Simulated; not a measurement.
# As4I4S4, a composed functional: a self-consistent calculation at fixed positions

Program: an electronic-structure code (development build), plane waves with its own PAW datasets. The cell is a known structure type with other elements put in, then strained and with its atoms displaced. It was generated, and needn't be a real material.

## Input

Lengths are in Å, energies in eV and positions fractional. Keys for the starting density, mixing and convergence are left out.

```yaml
crystal:
  lattice:
    - [8.254373, 0.247136, -0.118916]
    - [0.119935, 4.05808, -0.078169]
    - [-0.144586, -0.195843, 10.10192]
  atoms:
    - { symbol: As, position: [0.843708, 0.231986, 0.37704] }
    - { symbol: As, position: [0.643888, 0.688544, 0.90873] }
    - { symbol: As, position: [0.371956, 0.245499, 0.121755] }
    - { symbol: As, position: [0.102034, 0.752985, 0.618914] }
    - { symbol: I, position: [0.01955, 0.718017, 0.152035] }
    - { symbol: I, position: [0.495915, 0.273972, 0.686156] }
    - { symbol: I, position: [0.496554, 0.679418, 0.333241] }
    - { symbol: I, position: [0.969893, 0.239139, 0.807174] }
    - { symbol: S, position: [0.170454, 0.255716, 0.44161] }
    - { symbol: S, position: [0.286797, 0.759003, 0.956538] }
    - { symbol: S, position: [0.671994, 0.215563, 0.064298] }
    - { symbol: S, position: [0.838553, 0.729355, 0.544056] }
kpoints:
  mp_grid: { grid: [3, 5, 2], shift: [0.5, 0.5, 0.0] }
magnetization:
  spin_polarized: false
scf:
  occupations: { method: fermi_dirac }
  lower_state_search: "off"
hamiltonian:
  pseudopotentials: { kind: paw }
  xc: { exchange: { pbe: 0.21, rpbe: 0.79 }, correlation: pbesol }
basis:
  ecutwfc: 420
```

## Result

- Free energy: -53217.2434 eV per cell, -4434.7703 eV per atom (its zero depends on the PAW datasets)
- Energy extrapolated to zero smearing: -53217.2326 eV per cell
- Valence electrons: 152
- k-points at the start of the run: 16
- Spin: not polarised

Electrons near each atom are the smooth valence density's integral over a sphere (radii in Å: As 1.40, I 1.40, S 1.32). The spheres may overlap, only waves up to 11 Å⁻¹ are summed, and the values aren't ionic charges.

| Atom | Electrons |
|---|---|
| As 1 | 13.47 |
| As 2 | 13.52 |
| As 3 | 13.54 |
| As 4 | 13.70 |
| I 5 | 15.01 |
| I 6 | 15.03 |
| I 7 | 15.03 |
| I 8 | 15.05 |
| S 9 | 5.01 |
| S 10 | 5.01 |
| S 11 | 5.15 |
| S 12 | 5.21 |

Long-wave Fourier components of the smooth valence density, as its integral over the cell times exp(-iG·r), in electrons:

| h k l | d, Å | Re | Im |
|---|---|---|---|
| 0 0 1 | 10.094 | 2.13 | -0.74 |
| 1 0 0 | 8.241 | 1.83 | 3.74 |
| 1 0 -1 | 6.470 | -4.96 | -5.79 |
| 1 0 1 | 6.301 | -10.7 | 4.62 |
| 0 0 2 | 5.047 | -10.8 | -3.28 |
| 1 0 -2 | 4.357 | 28.8 | 7.58 |
| 1 0 2 | 4.253 | -28.0 | -4.27 |
| 2 0 0 | 4.121 | 35.5 | 1.36 |
| 0 1 0 | 4.051 | -11.0 | -2.04 |
| 2 0 -1 | 3.852 | -21.7 | -8.44 |
| 0 1 -1 | 3.809 | -8.51 | 0.43 |
| 2 0 1 | 3.779 | 14.8 | 3.20 |
| 1 1 0 | 3.723 | 11.6 | 4.19 |
| 0 1 1 | 3.712 | 6.77 | 4.24 |

This state isn't known to be the ground state.
